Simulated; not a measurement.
# Hf7O16, r2SCAN +U: a self-consistent calculation at fixed positions

Program: an electronic-structure code (development build), plane waves with its own PAW datasets. The cell is a crystal's, with a point defect. It was generated, and needn't be a real material.

## Input

Lengths are in Å, energies in eV and positions fractional. Keys for the starting density, mixing and convergence are left out.

```yaml
crystal:
  lattice:
    - [0.0, 5.12007259, 5.12007259]
    - [5.12007259, 0.0, 5.12007259]
    - [5.12007259, 5.12007259, 0.0]
  atoms:
    - { symbol: Hf, position: [0.0, 0.0, 0.5] }
    - { symbol: Hf, position: [0.0, 0.5, 0.0] }
    - { symbol: Hf, position: [0.0, 0.5, 0.5] }
    - { symbol: Hf, position: [0.5, 0.0, 0.0] }
    - { symbol: Hf, position: [0.5, 0.0, 0.5] }
    - { symbol: Hf, position: [0.5, 0.5, 0.0] }
    - { symbol: Hf, position: [0.5, 0.5, 0.5] }
    - { symbol: O, position: [0.125, 0.125, 0.125] }
    - { symbol: O, position: [0.125, 0.125, 0.625] }
    - { symbol: O, position: [0.125, 0.625, 0.125] }
    - { symbol: O, position: [0.125, 0.625, 0.625] }
    - { symbol: O, position: [0.625, 0.125, 0.125] }
    - { symbol: O, position: [0.625, 0.125, 0.625] }
    - { symbol: O, position: [0.625, 0.625, 0.125] }
    - { symbol: O, position: [0.625, 0.625, 0.625] }
    - { symbol: O, position: [0.375, 0.375, 0.375] }
    - { symbol: O, position: [0.375, 0.375, 0.875] }
    - { symbol: O, position: [0.375, 0.875, 0.375] }
    - { symbol: O, position: [0.375, 0.875, 0.875] }
    - { symbol: O, position: [0.875, 0.375, 0.375] }
    - { symbol: O, position: [0.875, 0.375, 0.875] }
    - { symbol: O, position: [0.875, 0.875, 0.375] }
    - { symbol: O, position: [0.875, 0.875, 0.875] }
kpoints:
  mp_grid: { grid: [3, 3, 3], shift: [0.0, 0.0, 0.0] }
magnetization:
  spin_polarized: true
  initial_magnetization: 2.0
scf:
  occupations: { method: fermi_dirac, width: 0.0564 }
hamiltonian:
  pseudopotentials: { kind: paw }
  xc: r2scan
  hubbard:
    projectors: all-electron-ortho-atomic
    sites: [{ species: O, l: p, u_eff: 7.91 }]
basis:
  ecutwfc: 500
total_charge: -2
```

## Result

- Free energy: -119184.4289 eV per cell, -5181.9317 eV per atom (its zero depends on the PAW datasets)
- Energy extrapolated to zero smearing: -119184.4289 eV per cell
- Valence electrons: 280
- k-points at the start of the run: 14 (the crystal's symmetry wasn't imposed)
- Spin: collinear

Electrons near each atom are the smooth valence density's integral over a sphere (radii in Å: Hf 1.40, O 0.95). The spheres may overlap, only waves up to 11 Å⁻¹ are summed, and the values aren't ionic charges. The spin moments are the program's own, from other spheres that don't overlap.

| Atom | Electrons | Spin moment, μB |
|---|---|---|
| Hf 1 | 23.87 | -0.01 |
| Hf 2 | 23.87 | -0.01 |
| Hf 3 | 23.88 | -0.01 |
| Hf 4 | 23.86 | 0.00 |
| Hf 5 | 23.87 | -0.01 |
| Hf 6 | 23.87 | -0.01 |
| Hf 7 | 23.86 | 0.00 |
| O 8 | 5.85 | 0.00 |
| O 9 | 5.61 | 0.85 |
| O 10 | 5.61 | 0.85 |
| O 11 | 5.96 | 0.00 |
| O 12 | 5.85 | 0.00 |
| O 13 | 5.96 | 0.00 |
| O 14 | 5.96 | 0.00 |
| O 15 | 5.96 | 0.00 |
| O 16 | 5.96 | 0.02 |
| O 17 | 5.96 | 0.01 |
| O 18 | 5.96 | 0.01 |
| O 19 | 5.86 | 0.04 |
| O 20 | 5.96 | 0.02 |
| O 21 | 5.84 | 0.03 |
| O 22 | 5.84 | 0.03 |
| O 23 | 5.86 | 0.04 |

Long-wave Fourier components of the smooth valence density, as its integral over the cell times exp(-iG·r), in electrons:

| h k l | d, Å | Re | Im |
|---|---|---|---|
| 0 0 1 | 5.912 | -22.2 | 0.04 |
| 0 1 0 | 5.912 | -22.2 | 0.04 |
| 1 0 0 | 5.912 | -22.7 | 0.41 |
| 1 1 1 | 5.912 | -22.7 | -0.41 |
| 0 1 1 | 5.120 | -21.7 | -0.69 |
| 1 0 1 | 5.120 | -21.7 | 0.00 |
| 1 1 0 | 5.120 | -21.7 | 0.00 |
| 0 1 -1 | 3.620 | -18.4 | 0.00 |
| 1 0 -1 | 3.620 | -19.1 | 0.00 |
| 1 1 2 | 3.620 | -19.1 | 0.00 |
| 1 2 1 | 3.620 | -19.1 | 0.00 |
| 1 -1 0 | 3.620 | -19.1 | 0.00 |
| 2 1 1 | 3.620 | -19.7 | 0.00 |
| 0 1 2 | 3.087 | -17.7 | -0.14 |

This state isn't known to be the ground state.
